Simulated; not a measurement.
# SrHGeGa, PBE0: a self-consistent calculation at fixed positions

Program: an electronic-structure code (development build), plane waves with its own PAW datasets. The cell is strained, with displaced atoms. It was generated, and needn't be a real material.

## Input

Lengths are in Å, energies in eV and positions fractional. Keys for the starting density, mixing and convergence are left out.

```yaml
crystal:
  lattice:
    - [4.207754, -0.068943, -0.068417]
    - [-2.163583, 3.465484, -0.014618]
    - [-0.080522, -0.066355, 4.85323]
  atoms:
    - { symbol: Sr, position: [0.951832, 0.003176, 0.009578] }
    - { symbol: H, position: [0.602292, 0.301714, 0.901235] }
    - { symbol: Ge, position: [0.285677, 0.613205, 0.451584] }
    - { symbol: Ga, position: [0.710633, 0.363551, 0.558416] }
kpoints:
  mp_grid: { grid: [3, 3, 2], shift: [0, 0, 0] }
magnetization:
  spin_polarized: false
scf:
  occupations: { method: fermi_dirac }
hamiltonian:
  pseudopotentials: { kind: paw }
  xc: pbe0
basis:
  ecutwfc: 420
```

## Result

The hybrid ran on the mesh above. Its free energy and density were then corrected to a 5×5×4 mesh, by adding the change that a PBE run showed between the two meshes.

- Free energy: -11642.9449 eV per cell, -2910.7362 eV per atom (its zero depends on the PAW datasets)
- Valence electrons: 38
- k-points at the start of the run: 10
- Spin: not polarised

Electrons near each atom are the smooth valence density's integral over a sphere (radii in Å: Sr 1.40, H 0.66, Ge 1.40, Ga 1.40). The spheres may overlap, only waves up to 11 Å⁻¹ are summed, and the values aren't ionic charges.

| Atom | Electrons |
|---|---|
| Sr 1 | 8.08 |
| H 2 | 0.70 |
| Ge 3 | 13.34 |
| Ga 4 | 12.45 |

Long-wave Fourier components of the smooth valence density, as its integral over the cell times exp(-iG·r), in electrons:

| h k l | d, Å | Re | Im |
|---|---|---|---|
| 0 0 1 | 4.850 | -14.0 | 0.45 |
| 1 -1 0 | 3.640 | -5.74 | 2.42 |
| 1 0 0 | 3.530 | -0.22 | 1.23 |
| 0 1 0 | 3.429 | -9.21 | -1.38 |
| 1 -1 -1 | 2.931 | 7.47 | 0.48 |
| 1 0 -1 | 2.914 | 14.0 | 3.25 |
| 1 -1 1 | 2.892 | 18.7 | -1.25 |
| 0 1 -1 | 2.838 | 11.7 | 0.07 |
| 1 0 1 | 2.798 | 1.57 | 1.68 |
| 0 1 1 | 2.762 | 20.4 | -0.52 |
| 0 0 2 | 2.425 | 16.4 | -0.37 |
| 2 -1 0 | 2.102 | 16.5 | 1.23 |
| 1 0 -2 | 2.040 | -8.87 | 0.53 |
| 1 -2 0 | 2.038 | 16.6 | -1.15 |

This state isn't known to be the ground state.
